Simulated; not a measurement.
# Ge4Ir4La4, PBE: a self-consistent calculation at fixed positions

Program: an electronic-structure code (development build), plane waves with its own PAW datasets. The cell is a known structure type with other elements put in, then strained and with its atoms displaced. It was generated, and needn't be a real material.

## Input

Lengths are in Å, energies in eV and positions fractional. Keys for the starting density, mixing and convergence are left out.

```yaml
crystal:
  lattice:
    - [7.154837, -0.10719, 0.087832]
    - [-0.066073, 4.542285, -0.143622]
    - [0.096652, -0.256399, 8.170735]
  atoms:
    - { symbol: Ge, position: [0.708037, 0.25807, 0.397492] }
    - { symbol: Ge, position: [0.796205, 0.740356, 0.892998] }
    - { symbol: Ge, position: [0.207751, 0.255515, 0.108311] }
    - { symbol: Ge, position: [0.30241, 0.762156, 0.612534] }
    - { symbol: Ir, position: [0.341194, 0.247325, 0.43553] }
    - { symbol: Ir, position: [0.160295, 0.742628, 0.933771] }
    - { symbol: Ir, position: [0.8443, 0.259108, 0.063912] }
    - { symbol: Ir, position: [0.647656, 0.745988, 0.564123] }
    - { symbol: La, position: [0.989222, 0.245057, 0.686942] }
    - { symbol: La, position: [0.509169, 0.75529, 0.187353] }
    - { symbol: La, position: [0.48894, 0.248099, 0.80931] }
    - { symbol: La, position: [0.005941, 0.757915, 0.314711] }
kpoints:
  mp_grid: { grid: [3, 4, 3], shift: [0.0, 0.5, 0.0] }
magnetization:
  spin_polarized: false
scf:
  occupations: { method: fermi_dirac }
  lower_state_search: "off"
hamiltonian:
  pseudopotentials: { kind: paw }
  xc: pbe
basis:
  ecutwfc: 420
```

## Result

- Free energy: -89930.2081 eV per cell, -7494.1840 eV per atom (its zero depends on the PAW datasets)
- Energy extrapolated to zero smearing: -89930.0799 eV per cell
- Valence electrons: 168
- k-points at the start of the run: 18
- Spin: not polarised

Electrons near each atom are the smooth valence density's integral over a sphere (radii in Å: Ge 1.40, Ir 1.40, La 1.40). The spheres may overlap, only waves up to 11 Å⁻¹ are summed, and the values aren't ionic charges.

| Atom | Electrons |
|---|---|
| Ge 1 | 13.03 |
| Ge 2 | 13.02 |
| Ge 3 | 13.01 |
| Ge 4 | 13.09 |
| Ir 5 | 15.82 |
| Ir 6 | 15.81 |
| Ir 7 | 15.81 |
| Ir 8 | 15.88 |
| La 9 | 8.28 |
| La 10 | 8.27 |
| La 11 | 8.28 |
| La 12 | 8.28 |

Long-wave Fourier components of the smooth valence density, as its integral over the cell times exp(-iG·r), in electrons:

| h k l | d, Å | Re | Im |
|---|---|---|---|
| 0 0 1 | 8.157 | -0.38 | 0.85 |
| 1 0 0 | 7.151 | -1.22 | -0.54 |
| 1 0 1 | 5.439 | 28.8 | -1.27 |
| 1 0 -1 | 5.318 | 28.0 | 0.50 |
| 0 1 0 | 4.534 | -1.45 | -0.06 |
| 0 0 2 | 4.079 | 27.1 | -0.14 |
| 0 1 -1 | 4.072 | 23.3 | 0.17 |
| 1 -1 0 | 3.880 | -0.97 | -0.69 |
| 0 1 1 | 3.862 | -27.8 | 0.82 |
| 1 1 0 | 3.781 | -0.73 | -3.52 |
| 1 -1 1 | 3.596 | -4.30 | -0.85 |
| 1 0 2 | 3.578 | -11.1 | 2.79 |
| 2 0 0 | 3.576 | -32.4 | 1.75 |
| 1 0 -2 | 3.509 | 10.6 | -0.43 |

This state isn't known to be the ground state.
